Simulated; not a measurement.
# Ag3Na4O4, PBE with spin-orbit coupling: a self-consistent calculation at fixed positions

Program: an electronic-structure code (development build), plane waves with its own PAW datasets. The cell is a crystal's, with a point defect. It was generated, and needn't be a real material.

## Input

Lengths are in Å, energies in eV and positions fractional. Keys for the starting density, mixing and convergence are left out.

```yaml
crystal:
  lattice:
    - [-0.023209, -0.010098, 4.651293]
    - [4.784047, -4.723322, 2.31213]
    - [4.855637, 4.771704, -2.359984]
  atoms:
    - { symbol: Ag, position: [0.161616, 0.678126, 0.009982] }
    - { symbol: Ag, position: [0.836132, 0.036682, 0.668586] }
    - { symbol: Ag, position: [0.8529, 0.303142, 0.015387] }
    - { symbol: Na, position: [0.504439, 0.648906, 0.686691] }
    - { symbol: Na, position: [0.086439, 0.332758, 0.635353] }
    - { symbol: Na, position: [0.532119, 0.349062, 0.35436] }
    - { symbol: Na, position: [0.826001, 0.662446, 0.357539] }
    - { symbol: O, position: [0.043901, 0.337749, 0.320218] }
    - { symbol: O, position: [0.331222, 0.691081, 0.298882] }
    - { symbol: O, position: [0.019417, 0.684109, 0.699213] }
    - { symbol: O, position: [0.664375, 0.280801, 0.674035] }
kpoints:
  mp_grid: { grid: [4, 3, 3], shift: [0.5, 0.0, 0.0] }
magnetization:
  noncollinear: true
  spin_orbit: true
scf:
  occupations: { method: fermi_dirac, width: 0.0514 }
hamiltonian:
  pseudopotentials: { kind: paw_fr }
  xc: pbe
basis:
  ecutwfc: 420
```

## Result

- Free energy: -30989.8358 eV per cell, -2817.2578 eV per atom (its zero depends on the PAW datasets)
- Energy extrapolated to zero smearing: -30989.7835 eV per cell
- Valence electrons: 117
- k-points at the start of the run: 18
- Spin: spinor wavefunctions, with every site's spin moment under 0.01 μB

Electrons near each atom are the smooth valence density's integral over a sphere (radii in Å: Ag 1.40, Na 1.40, O 0.95). The spheres may overlap, only waves up to 11 Å⁻¹ are summed, and the values aren't ionic charges.

| Atom | Electrons |
|---|---|
| Ag 1 | 18.16 |
| Ag 2 | 18.83 |
| Ag 3 | 17.96 |
| Na 4 | 8.36 |
| Na 5 | 8.50 |
| Na 6 | 8.52 |
| Na 7 | 8.52 |
| O 8 | 5.53 |
| O 9 | 5.54 |
| O 10 | 5.55 |
| O 11 | 5.85 |

Long-wave Fourier components of the smooth valence density, as its integral over the cell times exp(-iG·r), in electrons:

| h k l | d, Å | Re | Im |
|---|---|---|---|
| 0 0 1 | 6.795 | -1.54 | 12.9 |
| 0 1 0 | 6.727 | -23.1 | -4.81 |
| 0 1 1 | 4.819 | -4.43 | 19.7 |
| 0 1 -1 | 4.742 | -9.76 | -11.3 |
| 1 0 -1 | 4.205 | 23.5 | -16.5 |
| 1 1 -1 | 4.183 | 21.9 | -13.5 |
| 1 1 0 | 4.173 | 27.6 | 8.27 |
| 1 0 0 | 4.169 | 25.1 | 14.3 |
| 0 0 2 | 3.397 | -2.93 | -14.5 |
| 0 2 0 | 3.363 | -31.2 | -9.21 |
| 1 0 -2 | 3.180 | 6.89 | 5.46 |
| 1 -1 -1 | 3.160 | -13.1 | -6.01 |
| 1 1 -2 | 3.159 | 1.72 | 8.23 |
| 1 1 1 | 3.146 | 5.14 | 5.44 |

A later search on this cell and these settings reached a state 6.4 meV per atom lower, so the state above isn't the ground state.
